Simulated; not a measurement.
# LuSn3, a composed functional: a self-consistent calculation at fixed positions

Program: an electronic-structure code (development build), plane waves with its own PAW datasets. The cell is a known structure type with other elements put in, at an estimated volume, with no exact symmetry. It was generated, and needn't be a real material.

## Input

Lengths are in Å, energies in eV and positions fractional. Keys for the starting density, mixing and convergence are left out.

```yaml
crystal:
  lattice:
    - [4.6725436, -0.00763202, 0.01104659]
    - [-0.00763202, 4.67391912, -0.00108769]
    - [0.01104659, -0.00108769, 4.69022642]
  atoms:
    - { symbol: Lu, position: [0.993416, 0.998415, 0.047522] }
    - { symbol: Sn, position: [0.026619, 0.493425, 0.488994] }
    - { symbol: Sn, position: [0.526822, 0.008498, 0.506092] }
    - { symbol: Sn, position: [0.478449, 0.529104, 0.03531] }
kpoints:
  mp_grid: { grid: [4, 4, 4], shift: [0.5, 0.0, 0.5] }
magnetization:
  spin_polarized: false
scf:
  occupations: { method: fermi_dirac }
  lower_state_search: "off"
hamiltonian:
  pseudopotentials: { kind: paw }
  xc: { exchange: { rpw86: 0.11, slater: 0.89 }, correlation: pbe }
basis:
  ecutwfc: 420
```

## Result

- Free energy: -32005.9079 eV per cell, -8001.4770 eV per atom (its zero depends on the PAW datasets)
- Energy extrapolated to zero smearing: -32005.8783 eV per cell
- Valence electrons: 67
- k-points at the start of the run: 32
- Spin: not polarised

Electrons near each atom are the smooth valence density's integral over a sphere (radii in Å: Lu 1.40, Sn 1.40). The spheres may overlap, only waves up to 11 Å⁻¹ are summed, and the values aren't ionic charges.

| Atom | Electrons |
|---|---|
| Lu 1 | 22.83 |
| Sn 2 | 12.24 |
| Sn 3 | 12.22 |
| Sn 4 | 12.23 |

Long-wave Fourier components of the smooth valence density, as the integral over the cell of the density times exp(-iG·r), in electrons:

| h k l | d, Å | Re | Im |
|---|---|---|---|
| 0 0 1 | 4.690 | 8.82 | -8.88 |
| 0 1 0 | 4.674 | 10.1 | 1.16 |
| 1 0 0 | 4.673 | 10.1 | -0.57 |
| 1 0 1 | 3.318 | 8.51 | -4.82 |
| 0 1 -1 | 3.311 | 8.36 | 5.07 |
| 0 1 1 | 3.310 | 9.15 | 0.08 |
| 1 -1 0 | 3.310 | 9.01 | 6.14 |
| 1 0 -1 | 3.302 | 8.87 | 3.90 |
| 1 1 0 | 3.299 | 9.46 | 3.56 |
| 1 -1 1 | 2.709 | 37.4 | -5.70 |
| 1 1 1 | 2.702 | 37.1 | -8.20 |
| 1 -1 -1 | 2.700 | 35.8 | 6.40 |
| 1 1 -1 | 2.695 | 36.7 | 4.02 |
| 0 0 2 | 2.345 | 30.2 | -10.5 |

This state isn't known to be the ground state.
